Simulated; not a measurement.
# In2Ca4, HSE06: a self-consistent calculation at fixed positions

Program: an electronic-structure code (development build), plane waves with its own PAW datasets. The cell is a known structure type with other elements put in, then strained and with its atoms displaced. It was generated, and needn't be a real material.

## Input

Lengths are in Å, energies in eV and positions fractional. Keys for the starting density, mixing and convergence are left out.

```yaml
crystal:
  lattice:
    - [2.910426, 4.851931, -0.131364]
    - [-2.856691, 4.820907, -0.096301]
    - [-0.045658, -0.171159, 7.618995]
  atoms:
    - { symbol: In, position: [0.298568, 0.337667, 0.264222] }
    - { symbol: In, position: [0.724269, 0.61969, 0.773059] }
    - { symbol: Ca, position: [0.010767, 0.06565, 0.068822] }
    - { symbol: Ca, position: [0.994916, 0.008639, 0.537325] }
    - { symbol: Ca, position: [0.417606, 0.262232, 0.788524] }
    - { symbol: Ca, position: [0.763593, 0.62072, 0.276134] }
kpoints:
  mp_grid: { grid: [2, 2, 2], shift: [0, 0, 0] }
magnetization:
  spin_polarized: false
scf:
  occupations: { method: fermi_dirac }
hamiltonian:
  pseudopotentials: { kind: paw }
  xc: hse06
basis:
  ecutwfc: 420
```

## Result

The hybrid ran on the mesh above. Its free energy and density were then corrected to a 4×4×3 mesh, by adding the change that a PBE run showed between the two meshes.

- Free energy: -18474.6037 eV per cell, -3079.1006 eV per atom (its zero depends on the PAW datasets)
- Valence electrons: 66
- k-points at the start of the run: 8
- Spin: not polarised

Electrons near each atom are the smooth valence density's integral over a sphere (radii in Å: In 1.40, Ca 1.40). The spheres may overlap, only waves up to 11 Å⁻¹ are summed, and the values aren't ionic charges.

| Atom | Electrons |
|---|---|
| In 1 | 11.49 |
| In 2 | 11.41 |
| Ca 3 | 8.36 |
| Ca 4 | 8.29 |
| Ca 5 | 8.33 |
| Ca 6 | 8.44 |

Long-wave Fourier components of the smooth valence density, as its integral over the cell times exp(-iG·r), in electrons:

| h k l | d, Å | Re | Im |
|---|---|---|---|
| 0 0 1 | 7.612 | 0.77 | -1.91 |
| 1 0 0 | 4.975 | 4.44 | 3.93 |
| 0 1 0 | 4.929 | -4.72 | -7.61 |
| 1 1 0 | 4.832 | -7.26 | -2.63 |
| 1 0 -1 | 4.230 | 6.77 | 6.09 |
| 1 1 -1 | 4.167 | -4.42 | -4.59 |
| 0 1 -1 | 4.163 | 3.51 | -4.44 |
| 0 1 1 | 4.112 | -5.12 | -1.42 |
| 1 0 1 | 4.102 | -10.6 | -6.79 |
| 1 1 1 | 3.998 | 1.92 | -0.02 |
| 0 0 2 | 3.806 | -19.7 | 1.47 |
| 1 0 -2 | 3.073 | 17.5 | 6.68 |
| 1 1 -2 | 3.059 | 25.7 | 8.50 |
| 0 1 -2 | 3.032 | 22.5 | 11.3 |

This state isn't known to be the ground state.
